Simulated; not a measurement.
# Ti2Ni2O8, PBE +U: a self-consistent calculation at fixed positions

Program: an electronic-structure code (development build), plane waves with its own PAW datasets. The cell is a known structure type with other elements put in, at an estimated volume. It was generated, and needn't be a real material.

## Input

Lengths are in Å, energies in eV and positions fractional. Keys for the starting density, mixing and convergence are left out.

```yaml
crystal:
  lattice:
    - [2.64029887, 4.05623952, 0.0]
    - [2.64029887, -4.05623952, 0.0]
    - [0.0, 0.0, -6.44125014]
  atoms:
    - { symbol: Ti, position: [0.0, 0.0, 0.0], spin: 1.0 }
    - { symbol: Ti, position: [0.0, 0.0, 0.5], spin: 1.0 }
    - { symbol: Ni, position: [0.355, 0.645, 0.75], spin: 2.0 }
    - { symbol: Ni, position: [0.645, 0.355, 0.25], spin: 2.0 }
    - { symbol: O, position: [0.24, 0.76, 0.97] }
    - { symbol: O, position: [0.76, 0.24, 0.47] }
    - { symbol: O, position: [0.76, 0.24, 0.03] }
    - { symbol: O, position: [0.24, 0.76, 0.53] }
    - { symbol: O, position: [0.24, 0.28, 0.75] }
    - { symbol: O, position: [0.76, 0.72, 0.25] }
    - { symbol: O, position: [0.28, 0.24, 0.25] }
    - { symbol: O, position: [0.72, 0.76, 0.75] }
kpoints:
  mp_grid: { grid: [4, 4, 3], shift: [0.0, 0.0, 0.5] }
magnetization:
  spin_polarized: true
scf:
  occupations: { method: fermi_dirac }
hamiltonian:
  pseudopotentials: { kind: paw }
  xc: pbe
  hubbard:
    projectors: all-electron-ortho-atomic
    sites:
      - { species: Ni, l: d, u_eff: 2.97 }
      - { species: Ti, l: d, u_eff: 3.96 }
basis:
  ecutwfc: 420
```

## Result

- Free energy: -21203.4465 eV per cell, -1766.9539 eV per atom (its zero depends on the PAW datasets)
- Energy extrapolated to zero smearing: -21203.3382 eV per cell
- Valence electrons: 108
- k-points at the start of the run: 14
- Spin: collinear
- Total spin moment of the cell: about 4.4 μB

Electrons near each atom are the smooth valence density's integral over a sphere (radii in Å: Ti 1.40, Ni 1.38, O 0.95). The spheres may overlap, only waves up to 11 Å⁻¹ are summed, and the values aren't ionic charges. The spin moments are the program's own, from other spheres that don't overlap.

| Atom | Electrons | Spin moment, μB |
|---|---|---|
| Ti 1 | 11.18 | 0.17 |
| Ti 2 | 11.18 | 0.17 |
| Ni 3 | 20.51 | 1.29 |
| Ni 4 | 20.51 | 1.29 |
| O 5 | 5.67 | 0.11 |
| O 6 | 5.67 | 0.11 |
| O 7 | 5.67 | 0.11 |
| O 8 | 5.67 | 0.11 |
| O 9 | 5.80 | 0.08 |
| O 10 | 5.80 | 0.08 |
| O 11 | 5.80 | 0.08 |
| O 12 | 5.80 | 0.08 |

Long-wave Fourier components of the smooth valence density, as its integral over the cell times exp(-iG·r), in electrons:

| h k l | d, Å | Re | Im |
|---|---|---|---|
| 0 1 0 | 4.426 | -0.89 | 0.00 |
| 1 0 0 | 4.426 | -0.89 | 0.00 |
| 1 -1 0 | 4.056 | 8.98 | 0.00 |
| 0 1 1 | 3.648 | -26.6 | 0.00 |
| 0 1 -1 | 3.648 | 26.6 | 0.00 |
| 1 0 1 | 3.648 | 26.6 | 0.00 |
| 1 0 -1 | 3.648 | -26.6 | 0.00 |
| 1 -1 1 | 3.432 | -31.5 | 0.00 |
| 1 -1 -1 | 3.432 | 31.5 | 0.00 |
| 0 0 2 | 3.221 | -14.0 | 0.00 |
| 1 1 0 | 2.640 | 37.9 | 0.00 |
| 0 1 2 | 2.604 | 29.8 | 0.00 |
| 0 1 -2 | 2.604 | 29.8 | 0.00 |
| 1 0 2 | 2.604 | 29.8 | 0.00 |

This state isn't known to be the ground state.
